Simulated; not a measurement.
# ICsBr2, PBE: a self-consistent calculation at fixed positions

Program: an electronic-structure code (development build), plane waves with its own PAW datasets. The cell is disordered. It was generated, and needn't be a real material.

## Input

Lengths are in Å, energies in eV and positions fractional. Keys for the starting density, mixing and convergence are left out.

```yaml
crystal:
  lattice:
    - [5.046897, 0.856012, -0.196148]
    - [-0.188679, 5.634556, -1.102902]
    - [-1.560159, -0.863259, 5.940061]
  atoms:
    - { symbol: I, position: [0.05731, 0.455776, 0.802493] }
    - { symbol: Cs, position: [0.403969, 0.666004, 0.450018] }
    - { symbol: Br, position: [0.608136, 0.261276, 0.874273] }
    - { symbol: Br, position: [0.10143, 0.003409, 0.021947] }
kpoints:
  mp_grid: { grid: [4, 4, 3], shift: [0.5, 0.5, 0.5] }
magnetization:
  spin_polarized: false
scf:
  occupations: { method: fermi_dirac }
  lower_state_search: "off"
hamiltonian:
  pseudopotentials: { kind: paw }
  xc: pbe
basis:
  ecutwfc: 420
```

## Result

- Free energy: -18751.9089 eV per cell, -4687.9772 eV per atom (its zero depends on the PAW datasets)
- Energy extrapolated to zero smearing: -18751.8568 eV per cell
- Valence electrons: 40
- k-points at the start of the run: 24
- Spin: not polarised

Electrons near each atom are the smooth valence density's integral over a sphere (radii in Å: I 1.40, Cs 1.40, Br 1.40). The spheres may overlap, only waves up to 11 Å⁻¹ are summed, and the values aren't ionic charges.

| Atom | Electrons |
|---|---|
| I 1 | 15.06 |
| Cs 2 | 6.69 |
| Br 3 | 6.00 |
| Br 4 | 6.03 |

Long-wave Fourier components of the smooth valence density, as its integral over the cell times exp(-iG·r), in electrons:

| h k l | d, Å | Re | Im |
|---|---|---|---|
| 0 0 1 | 5.654 | 8.02 | 14.8 |
| 0 1 0 | 5.451 | -11.7 | -4.09 |
| 1 0 0 | 4.869 | 8.31 | -7.98 |
| 0 1 -1 | 4.644 | -5.20 | 3.17 |
| 1 0 -1 | 4.342 | 8.08 | -9.15 |
| 1 1 -1 | 3.935 | 1.48 | 13.1 |
| 1 1 0 | 3.720 | -2.16 | -0.41 |
| 1 -1 0 | 3.549 | -8.61 | 5.62 |
| 0 1 1 | 3.461 | 8.14 | -17.0 |
| 1 0 1 | 3.264 | 8.08 | 8.41 |
| 1 -1 -1 | 3.031 | 2.14 | 4.86 |
| 1 -1 1 | 2.981 | -4.51 | -13.2 |
| 1 1 -2 | 2.894 | 13.7 | 0.08 |
| 0 1 -2 | 2.867 | 5.87 | 11.3 |

This state isn't known to be the ground state.
